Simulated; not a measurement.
# SiC, a composed functional: a self-consistent calculation at fixed positions

Program: an electronic-structure code (development build), plane waves with its own PAW datasets. The cell is strained, with displaced atoms. It was generated, and needn't be a real material.

## Input

Lengths are in Å, energies in eV and positions fractional. Keys for the starting density, mixing and convergence are left out.

```yaml
crystal:
  lattice:
    - [-0.06533, 2.19077, 2.128228]
    - [2.109729, -0.007845, 2.070742]
    - [2.137896, 2.161451, -0.036011]
  atoms:
    - { symbol: Si, position: [0.994762, 0.98347, 0.005327] }
    - { symbol: C, position: [0.242802, 0.250963, 0.262903] }
kpoints:
  mp_grid: { grid: [4, 4, 4], shift: [0, 0, 0] }
magnetization:
  spin_polarized: false
scf:
  occupations: { method: fermi_dirac }
hamiltonian:
  pseudopotentials: { kind: paw }
  xc: { preset: r2scan0, exx: 0.121 }
basis:
  ecutwfc: 500
```

## Result

The hybrid ran on the mesh above. Its free energy and density were then corrected to a 7×7×7 mesh, by adding the change that an r2SCAN run showed between the two meshes.

- Free energy: -891.1156 eV per cell, -445.5578 eV per atom (its zero depends on the PAW datasets)
- Valence electrons: 8
- k-points at the start of the run: 36
- Spin: not polarised

Electrons near each atom are the smooth valence density's integral over a sphere (radii in Å: Si 1.40, C 1.06). The spheres may overlap, only waves up to 11 Å⁻¹ are summed, and the values aren't ionic charges.

| Atom | Electrons |
|---|---|
| Si 1 | 4.70 |
| C 2 | 4.37 |

Long-wave Fourier components of the smooth valence density, as its integral over the cell times exp(-iG·r), in electrons:

| h k l | d, Å | Re | Im |
|---|---|---|---|
| 1 0 0 | 2.542 | 0.68 | -2.14 |
| 0 0 1 | 2.497 | 0.36 | -2.10 |
| 0 1 0 | 2.452 | 0.46 | -1.98 |
| 1 1 1 | 2.441 | 0.55 | 2.04 |
| 1 0 1 | 2.180 | -1.35 | 0.03 |
| 0 1 1 | 2.155 | -1.32 | 0.16 |
| 1 1 0 | 2.116 | -1.28 | -0.04 |
| 1 -1 0 | 1.545 | 0.32 | 0.05 |
| 1 0 -1 | 1.544 | 0.34 | 0.06 |
| 2 1 1 | 1.525 | 0.33 | -0.01 |
| 1 1 2 | 1.520 | 0.29 | -0.07 |
| 0 1 -1 | 1.511 | 0.25 | 0.00 |
| 1 2 1 | 1.478 | 0.22 | -0.06 |
| 2 0 1 | 1.325 | -0.21 | 0.15 |

This state isn't known to be the ground state.
